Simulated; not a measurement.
# K2P2Li2, PBE: a self-consistent calculation at fixed positions

Program: an electronic-structure code (development build), plane waves with its own PAW datasets. The cell is a known structure type with other elements put in, then strained and with its atoms displaced. It was generated, and needn't be a real material.

## Input

Lengths are in Å, energies in eV and positions fractional. Keys for the starting density, mixing and convergence are left out.

```yaml
crystal:
  lattice:
    - [4.706894, 0.016768, 0.063572]
    - [-2.338926, 4.021213, 0.031868]
    - [0.116989, 0.135261, 8.372695]
  atoms:
    - { symbol: K, position: [0.932809, 0.879451, 0.998201] }
    - { symbol: K, position: [0.043877, 0.013852, 0.510208] }
    - { symbol: P, position: [0.620178, 0.261752, 0.242283] }
    - { symbol: P, position: [0.329609, 0.690577, 0.732836] }
    - { symbol: Li, position: [0.290082, 0.655354, 0.230725] }
    - { symbol: Li, position: [0.71866, 0.336555, 0.685364] }
kpoints:
  mp_grid: { grid: [5, 5, 2], shift: [0.5, 0.0, 0.0] }
magnetization:
  spin_polarized: false
scf:
  occupations: { method: fermi_dirac }
  lower_state_search: "off"
hamiltonian:
  pseudopotentials: { kind: paw }
  xc: pbe
basis:
  ecutwfc: 420
```

## Result

- Free energy: -4996.9805 eV per cell, -832.8301 eV per atom (its zero depends on the PAW datasets)
- Energy extrapolated to zero smearing: -4996.8494 eV per cell
- Valence electrons: 34
- k-points at the start of the run: 26
- Spin: not polarised

Electrons near each atom are the smooth valence density's integral over a sphere (radii in Å: K 1.40, P 1.39, Li 1.40). The spheres may overlap, only waves up to 11 Å⁻¹ are summed, and the values aren't ionic charges.

| Atom | Electrons |
|---|---|
| K 1 | 7.86 |
| K 2 | 7.88 |
| P 3 | 4.18 |
| P 4 | 4.19 |
| Li 5 | 2.59 |
| Li 6 | 2.58 |

Long-wave Fourier components of the smooth valence density, as its integral over the cell times exp(-iG·r), in electrons:

| h k l | d, Å | Re | Im |
|---|---|---|---|
| 0 0 1 | 8.367 | -1.00 | 0.39 |
| 0 0 2 | 4.184 | 2.92 | -3.72 |
| 1 0 0 | 4.075 | 7.28 | 0.33 |
| 1 -1 0 | 4.052 | 5.32 | -3.12 |
| 0 1 0 | 4.028 | 7.31 | 3.53 |
| 1 0 1 | 3.722 | 0.28 | 4.65 |
| 0 1 1 | 3.675 | -2.95 | 4.85 |
| 1 -1 1 | 3.657 | -0.84 | -0.10 |
| 1 -1 -1 | 3.636 | 1.45 | -0.81 |
| 1 0 -1 | 3.607 | -0.42 | 2.11 |
| 0 1 -1 | 3.585 | 0.41 | 5.12 |
| 1 0 2 | 2.979 | 12.5 | 1.61 |
| 0 1 2 | 2.949 | 10.2 | 3.23 |
| 1 -1 2 | 2.921 | 13.2 | -1.85 |

This state isn't known to be the ground state.
